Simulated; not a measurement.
# LiCs2F6Ga, PBE: a self-consistent calculation at fixed positions

Program: an electronic-structure code (development build), plane waves with its own PAW datasets. The cell is a slab in vacuum. It was generated, and needn't be a real material.

## Input

Lengths are in Å, energies in eV and positions fractional. Keys for the starting density, mixing and convergence are left out.

```yaml
crystal:
  lattice:
    - [10.700712, 0.0, 0.0]
    - [0.014932, 5.037788, 0.0]
    - [0.0, 0.0, 20.1867692]
  atoms:
    - { symbol: Li, position: [0.086332, 0.522674, 0.46808494] }
    - { symbol: Cs, position: [0.428042, 0.267224, 0.45411619] }
    - { symbol: Cs, position: [0.763027, 0.744529, 0.46496792] }
    - { symbol: F, position: [0.242694, 0.782464, 0.44562787] }
    - { symbol: F, position: [0.520462, 0.742084, 0.55223641] }
    - { symbol: F, position: [0.054877, 0.787564, 0.52245053] }
    - { symbol: F, position: [0.175986, 0.266889, 0.52785239] }
    - { symbol: F, position: [0.95753, 0.199777, 0.46568589] }
    - { symbol: F, position: [0.666805, 0.205405, 0.55437213] }
    - { symbol: Ga, position: [0.111987, 0.987193, 0.46378222] }
kpoints:
  mp_grid: { grid: [2, 4, 1], shift: [0.5, 0.5, 0.0] }
magnetization:
  spin_polarized: false
scf:
  occupations: { method: fermi_dirac }
hamiltonian:
  pseudopotentials: { kind: paw }
  xc: pbe
basis:
  ecutwfc: 420
```

## Result

- Free energy: -20182.2188 eV per cell, -2018.2219 eV per atom (its zero depends on the PAW datasets)
- Energy extrapolated to zero smearing: -20182.0905 eV per cell
- Valence electrons: 76
- k-points at the start of the run: 4
- Spin: not polarised

Electrons near each atom are the smooth valence density's integral over a sphere (radii in Å: Li 1.40, Cs 1.40, F 0.96, Ga 1.40). The spheres may overlap, only waves up to 11 Å⁻¹ are summed, and the values aren't ionic charges.

| Atom | Electrons |
|---|---|
| Li 1 | 3.57 |
| Cs 2 | 6.67 |
| Cs 3 | 6.66 |
| F 4 | 6.72 |
| F 5 | 6.51 |
| F 6 | 6.82 |
| F 7 | 6.65 |
| F 8 | 6.66 |
| F 9 | 6.51 |
| Ga 10 | 13.46 |

Long-wave Fourier components of the smooth valence density, as its integral over the cell times exp(-iG·r), in electrons:

| h k l | d, Å | Re | Im |
|---|---|---|---|
| 0 0 1 | 20.187 | -72.6 | -4.38 |
| 1 0 0 | 10.701 | 11.4 | -11.6 |
| 0 0 2 | 10.093 | 63.2 | 7.95 |
| 1 0 1 | 9.454 | -15.9 | 6.98 |
| 1 0 -1 | 9.454 | -7.41 | 15.6 |
| 1 0 2 | 7.342 | 20.1 | -2.29 |
| 1 0 -2 | 7.342 | 4.61 | -18.6 |
| 0 0 3 | 6.729 | -49.3 | -10.2 |
| 1 0 3 | 5.696 | -23.1 | -1.97 |
| 1 0 -3 | 5.696 | -3.21 | 20.3 |
| 2 0 0 | 5.350 | 4.00 | -21.4 |
| 2 0 1 | 5.172 | -0.79 | 22.4 |
| 2 0 -1 | 5.172 | -7.30 | 19.1 |
| 0 0 4 | 5.047 | 33.3 | 11.0 |

This state isn't known to be the ground state.
